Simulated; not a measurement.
# Zr3In, PBE: a self-consistent calculation at fixed positions

Program: an electronic-structure code (development build), plane waves with its own PAW datasets. The cell matches entry 1539279 of the Crystallography Open Database, at 1.049 times its volume per atom.

## Input

Lengths are in Å, energies in eV and positions fractional. Keys for the starting density, mixing and convergence are left out.

```yaml
crystal:
  lattice:
    - [4.531521, 0.0, 0.0]
    - [0.0, 4.531521, 0.0]
    - [0.0, 0.0, 4.531521]
  atoms:
    - { symbol: Zr, position: [0.0, 0.5, 0.5] }
    - { symbol: Zr, position: [0.5, 0.0, 0.5] }
    - { symbol: Zr, position: [0.5, 0.5, 0.0] }
    - { symbol: In, position: [0.0, 0.0, 0.0] }
kpoints:
  mp_grid: { grid: [4, 4, 4], shift: [0.5, 0.5, 0.5] }
magnetization:
  spin_polarized: false
scf:
  occupations: { method: fermi_dirac }
  lower_state_search: "off"
hamiltonian:
  pseudopotentials: { kind: paw }
  xc: pbe
basis:
  ecutwfc: 420
```

## Result

- Free energy: -18150.4168 eV per cell, -4537.6042 eV per atom (its zero depends on the PAW datasets)
- Energy extrapolated to zero smearing: -18150.3676 eV per cell
- Valence electrons: 49
- k-points at the start of the run: 4
- Spin: not polarised

Electrons near each atom are the smooth valence density's integral over a sphere (radii in Å: Zr 1.40, In 1.40). The spheres may overlap, only waves up to 11 Å⁻¹ are summed, and the values aren't ionic charges.

| Atom | Electrons |
|---|---|
| Zr 1 | 10.01 |
| Zr 2 | 10.01 |
| Zr 3 | 10.01 |
| In 4 | 11.61 |

Long-wave Fourier components of the smooth valence density, as its integral over the cell times exp(-iG·r), in electrons:

| h k l | d, Å | Re | Im |
|---|---|---|---|
| 0 0 1 | 4.532 | 1.44 | 0.00 |
| 0 1 0 | 4.532 | 1.44 | 0.00 |
| 1 0 0 | 4.532 | 1.44 | 0.00 |
| 0 1 1 | 3.204 | 1.74 | 0.00 |
| 0 1 -1 | 3.204 | 1.74 | 0.00 |
| 1 0 1 | 3.204 | 1.74 | 0.00 |
| 1 0 -1 | 3.204 | 1.74 | 0.00 |
| 1 1 0 | 3.204 | 1.74 | 0.00 |
| 1 -1 0 | 3.204 | 1.74 | 0.00 |
| 1 1 1 | 2.616 | 21.3 | 0.00 |
| 1 1 -1 | 2.616 | 21.3 | 0.00 |
| 1 -1 1 | 2.616 | 21.3 | 0.00 |
| 1 -1 -1 | 2.616 | 21.3 | 0.00 |
| 0 0 2 | 2.266 | 17.5 | 0.00 |

This state isn't known to be the ground state.
